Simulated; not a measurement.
# Cd6Y2, RPBE: a self-consistent calculation at fixed positions

Program: an electronic-structure code (development build), plane waves with its own PAW datasets. The cell is a slab in vacuum. It was generated, and needn't be a real material.

## Input

Lengths are in Å, energies in eV and positions fractional. Keys for the starting density, mixing and convergence are left out.

```yaml
crystal:
  lattice:
    - [7.122578, 0.0, 0.0]
    - [3.647584, 7.335411, 0.0]
    - [0.0, 0.0, 19.14198383]
  atoms:
    - { symbol: Cd, position: [0.267663, 0.511146, 0.44405011] }
    - { symbol: Cd, position: [0.86154, 0.224803, 0.46308025] }
    - { symbol: "Y", position: [0.714825, 0.616474, 0.45746117] }
    - { symbol: "Y", position: [0.433133, 0.139283, 0.4516542] }
    - { symbol: Cd, position: [0.254943, 0.844545, 0.5341917] }
    - { symbol: Cd, position: [0.062072, 0.430592, 0.5438605] }
    - { symbol: Cd, position: [0.489847, 0.43255, 0.55594989] }
    - { symbol: Cd, position: [0.848948, 0.855737, 0.54755864] }
kpoints:
  mp_grid: { grid: [3, 3, 1], shift: [0.0, 0.5, 0.0] }
magnetization:
  spin_polarized: false
scf:
  occupations: { method: fermi_dirac }
  lower_state_search: "off"
hamiltonian:
  pseudopotentials: { kind: paw }
  xc: rpbe
efield:
  axis: 3
  dipole_correction: true
  amplitude: 0.287
basis:
  ecutwfc: 420
```

## Result

- Free energy: -57282.9168 eV per cell, -7160.3646 eV per atom (its zero depends on the PAW datasets)
- Energy extrapolated to zero smearing: -57282.7600 eV per cell
- Valence electrons: 142
- k-points at the start of the run: 5
- Spin: not polarised

Electrons near each atom are the smooth valence density's integral over a sphere (radii in Å: Cd 1.40, Y 1.40). The spheres may overlap, only waves up to 11 Å⁻¹ are summed, and the values aren't ionic charges.

| Atom | Electrons |
|---|---|
| Cd 1 | 18.88 |
| Cd 2 | 18.70 |
| Y 3 | 8.84 |
| Y 4 | 8.77 |
| Cd 5 | 18.65 |
| Cd 6 | 18.81 |
| Cd 7 | 18.75 |
| Cd 8 | 18.67 |

Long-wave Fourier components of the smooth valence density, as the integral over the cell of the density times exp(-iG·r), in electrons:

| h k l | d, Å | Re | Im |
|---|---|---|---|
| 0 0 1 | 19.142 | -134 | 4.75 |
| 0 0 2 | 9.571 | 113 | -9.29 |
| 0 1 0 | 7.335 | -28.4 | -3.45 |
| 0 1 1 | 6.850 | 19.2 | 4.07 |
| 0 1 -1 | 6.850 | 33.2 | 2.20 |
| 1 1 0 | 6.437 | 13.9 | 19.0 |
| 0 0 3 | 6.381 | -81.7 | 13.2 |
| 1 0 0 | 6.378 | 8.31 | -10.4 |
| 1 1 1 | 6.101 | -15.7 | -16.2 |
| 1 1 -1 | 6.101 | -11.0 | -17.9 |
| 1 0 1 | 6.051 | -8.63 | 11.8 |
| 1 0 -1 | 6.051 | -8.45 | 7.55 |
| 0 1 2 | 5.822 | -6.76 | -4.01 |
| 0 1 -2 | 5.822 | -33.2 | -0.52 |

This state isn't known to be the ground state.
